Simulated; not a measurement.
# Sc6RhTe2, a composed functional: a self-consistent calculation at fixed positions

Program: an electronic-structure code (development build), plane waves with its own PAW datasets. The cell is strained, with displaced atoms. It was generated, and needn't be a real material.

## Input

Lengths are in Å, energies in eV and positions fractional. Keys for the starting density, mixing and convergence are left out.

```yaml
crystal:
  lattice:
    - [3.644014, 6.372394, 0.042492]
    - [-3.884405, 6.511184, 0.030195]
    - [0.006115, 0.020868, 3.860091]
  atoms:
    - { symbol: Sc, position: [0.280203, 0.721329, 0.939504] }
    - { symbol: Sc, position: [0.761891, 0.982149, 0.026715] }
    - { symbol: Sc, position: [0.977059, 0.292181, 0.901458] }
    - { symbol: Sc, position: [0.566719, 0.435323, 0.494258] }
    - { symbol: Sc, position: [0.360248, 0.005605, 0.556614] }
    - { symbol: Sc, position: [0.003732, 0.627637, 0.441596] }
    - { symbol: Rh, position: [0.005868, 0.005774, 0.459982] }
    - { symbol: Te, position: [0.323585, 0.297359, 0.078324] }
    - { symbol: Te, position: [0.718948, 0.640893, 0.963555] }
kpoints:
  mp_grid: { grid: [3, 3, 5], shift: [0.5, 0.0, 0.0] }
magnetization:
  spin_polarized: false
scf:
  occupations: { method: fermi_dirac }
  lower_state_search: "off"
hamiltonian:
  pseudopotentials: { kind: paw }
  xc: { exchange: r2scan, correlation: pbe }
basis:
  ecutwfc: 500
```

## Result

- Free energy: -33250.6302 eV per cell, -3694.5145 eV per atom (its zero depends on the PAW datasets)
- Energy extrapolated to zero smearing: -33250.5019 eV per cell
- Valence electrons: 115
- k-points at the start of the run: 23
- Spin: not polarised

Electrons near each atom are the smooth valence density's integral over a sphere (radii in Å: Sc 1.40, Rh 1.40, Te 1.40). The spheres may overlap, only waves up to 11 Å⁻¹ are summed, and the values aren't ionic charges.

| Atom | Electrons |
|---|---|
| Sc 1 | 9.63 |
| Sc 2 | 9.65 |
| Sc 3 | 9.91 |
| Sc 4 | 9.52 |
| Sc 5 | 9.63 |
| Sc 6 | 9.69 |
| Rh 7 | 16.38 |
| Te 8 | 14.42 |
| Te 9 | 14.54 |

Long-wave Fourier components of the smooth valence density, as its integral over the cell times exp(-iG·r), in electrons:

| h k l | d, Å | Re | Im |
|---|---|---|---|
| 0 1 0 | 6.604 | 1.83 | 0.92 |
| 1 1 0 | 6.438 | 1.08 | -2.53 |
| 1 0 0 | 6.394 | 9.59 | -1.52 |
| 0 0 1 | 3.860 | 7.36 | -0.43 |
| 1 2 0 | 3.789 | 11.5 | 6.02 |
| 1 -1 0 | 3.762 | 20.0 | -6.79 |
| 2 1 0 | 3.670 | 11.0 | -1.35 |
| 0 1 1 | 3.336 | -15.2 | -1.84 |
| 0 1 -1 | 3.329 | -8.53 | 0.57 |
| 1 1 1 | 3.327 | -3.39 | 1.71 |
| 1 0 1 | 3.317 | -10.2 | 4.15 |
| 0 2 0 | 3.302 | 6.56 | -4.89 |
| 1 1 -1 | 3.294 | -30.4 | -0.44 |
| 1 0 -1 | 3.292 | -6.44 | 7.31 |

This state isn't known to be the ground state.
